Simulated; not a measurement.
# Mg2Na2Sb2, a composed functional: a self-consistent calculation at fixed positions

Program: an electronic-structure code (development build), plane waves with its own PAW datasets. The cell is strained, with displaced atoms. It was generated, and needn't be a real material.

## Input

Lengths are in Å, energies in eV and positions fractional. Keys for the starting density, mixing and convergence are left out.

```yaml
crystal:
  lattice:
    - [4.61881, -0.06909, 0.063652]
    - [-0.06909, 4.615771, -0.076814]
    - [0.104514, -0.126126, 7.631411]
  atoms:
    - { symbol: Mg, position: [0.995097, 0.002292, 0.006183] }
    - { symbol: Mg, position: [0.499096, 0.513727, 0.000145] }
    - { symbol: Na, position: [0.490252, 0.996715, 0.638631] }
    - { symbol: Na, position: [0.99981, 0.503129, 0.361185] }
    - { symbol: Sb, position: [0.514038, 0.001843, 0.219741] }
    - { symbol: Sb, position: [0.994197, 0.487139, 0.769995] }
kpoints:
  mp_grid: { grid: [4, 4, 3], shift: [0.5, 0.5, 0.5] }
magnetization:
  spin_polarized: false
scf:
  occupations: { method: fermi_dirac, width: 0.0226 }
  lower_state_search: "off"
hamiltonian:
  pseudopotentials: { kind: paw }
  xc: { exchange: { rpw86: 0.52, b88: 0.48 }, correlation: pbesol }
basis:
  ecutwfc: 420
```

## Result

- Free energy: -19915.4407 eV per cell, -3319.2401 eV per atom (its zero depends on the PAW datasets)
- Energy extrapolated to zero smearing: -19915.4407 eV per cell
- Valence electrons: 68
- k-points at the start of the run: 24
- Spin: not polarised

Electrons near each atom are the smooth valence density's integral over a sphere (radii in Å: Mg 1.40, Na 1.40, Sb 1.40). The spheres may overlap, only waves up to 11 Å⁻¹ are summed, and the values aren't ionic charges.

| Atom | Electrons |
|---|---|
| Mg 1 | 8.96 |
| Mg 2 | 8.96 |
| Na 3 | 8.21 |
| Na 4 | 8.21 |
| Sb 5 | 13.29 |
| Sb 6 | 13.24 |

Long-wave Fourier components of the smooth valence density, as the integral over the cell of the density times exp(-iG·r), in electrons:

| h k l | d, Å | Re | Im |
|---|---|---|---|
| 0 0 1 | 7.626 | 12.0 | -0.21 |
| 1 0 0 | 4.616 | 0.04 | 1.22 |
| 0 1 0 | 4.612 | 0.08 | -0.20 |
| 0 1 -1 | 4.005 | -0.03 | 11.1 |
| 1 0 1 | 3.997 | 0.22 | 10.9 |
| 1 0 -1 | 3.903 | -1.60 | -9.22 |
| 0 1 1 | 3.891 | 1.45 | -10.3 |
| 0 0 2 | 3.813 | -7.18 | -1.93 |
| 1 -1 0 | 3.312 | -18.3 | 1.76 |
| 1 1 0 | 3.216 | -17.8 | -1.06 |
| 1 -1 1 | 3.086 | 20.5 | 1.06 |
| 1 -1 -1 | 2.991 | 19.4 | 1.79 |
| 0 1 -2 | 2.987 | 0.19 | 20.4 |
| 1 0 2 | 2.979 | -0.59 | 17.3 |

This state isn't known to be the ground state.
